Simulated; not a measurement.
# TeNi3O6, a composed functional: a self-consistent calculation at fixed positions

Program: an electronic-structure code (development build), plane waves with its own PAW datasets. The cell matches entry 1538359 of the Crystallography Open Database, at 0.998 times its volume per atom.

## Input

Lengths are in Å, energies in eV and positions fractional. Keys for the starting density, mixing and convergence are left out.

```yaml
crystal:
  lattice:
    - [2.55017523, 1.47234514, 4.58261941]
    - [-2.55017523, 1.47234514, 4.58261941]
    - [0.0, -2.94469028, 4.58261941]
  atoms:
    - { symbol: Te, position: [0.148, 0.148, 0.148] }
    - { symbol: Ni, position: [0.648, 0.648, 0.648] }
    - { symbol: Ni, position: [0.352, 0.352, 0.352] }
    - { symbol: O, position: [0.444, 0.056, 0.75] }
    - { symbol: O, position: [0.75, 0.444, 0.056] }
    - { symbol: O, position: [0.056, 0.75, 0.444] }
    - { symbol: Ni, position: [0.852, 0.852, 0.852] }
    - { symbol: O, position: [0.556, 0.944, 0.25] }
    - { symbol: O, position: [0.25, 0.556, 0.944] }
    - { symbol: O, position: [0.944, 0.25, 0.556] }
kpoints:
  mp_grid: { grid: [4, 4, 4], shift: [0.5, 0.5, 0.5] }
magnetization:
  spin_polarized: false
scf:
  occupations: { method: fermi_dirac }
  lower_state_search: "off"
hamiltonian:
  pseudopotentials: { kind: paw }
  xc: { exchange: rpw86, correlation: pbe }
basis:
  ecutwfc: 420
```

## Result

- Free energy: -28063.5144 eV per cell, -2806.3514 eV per atom (its zero depends on the PAW datasets)
- Energy extrapolated to zero smearing: -28063.3642 eV per cell
- Valence electrons: 106
- k-points at the start of the run: 12
- Spin: not polarised

Electrons near each atom are the smooth valence density's integral over a sphere (radii in Å: Te 1.40, Ni 1.38, O 0.95). The spheres may overlap, only waves up to 11 Å⁻¹ are summed, and the values aren't ionic charges.

| Atom | Electrons |
|---|---|
| Te 1 | 14.62 |
| Ni 2 | 17.84 |
| Ni 3 | 17.94 |
| O 4 | 5.71 |
| O 5 | 5.71 |
| O 6 | 5.71 |
| Ni 7 | 17.94 |
| O 8 | 5.67 |
| O 9 | 5.67 |
| O 10 | 5.67 |

Long-wave Fourier components of the smooth valence density, as its integral over the cell times exp(-iG·r), in electrons:

| h k l | d, Å | Re | Im |
|---|---|---|---|
| 1 1 1 | 4.583 | 3.36 | 1.30 |
| 0 0 1 | 4.205 | -2.27 | 3.01 |
| 0 1 0 | 4.205 | -2.27 | 3.01 |
| 1 0 0 | 4.205 | -2.27 | 3.01 |
| 0 1 1 | 3.716 | -18.6 | 3.85 |
| 1 0 1 | 3.716 | -18.6 | 3.85 |
| 1 1 0 | 3.716 | -18.6 | 3.85 |
| 1 1 2 | 2.712 | -36.7 | -2.43 |
| 1 2 1 | 2.712 | -36.7 | -2.43 |
| 2 1 1 | 2.712 | -36.7 | -2.43 |
| 0 1 -1 | 2.550 | 33.8 | -0.06 |
| 1 0 -1 | 2.550 | 33.8 | 0.06 |
| 1 -1 0 | 2.550 | 33.8 | -0.06 |
| 1 2 2 | 2.334 | 0.27 | -4.47 |

This state isn't known to be the ground state.
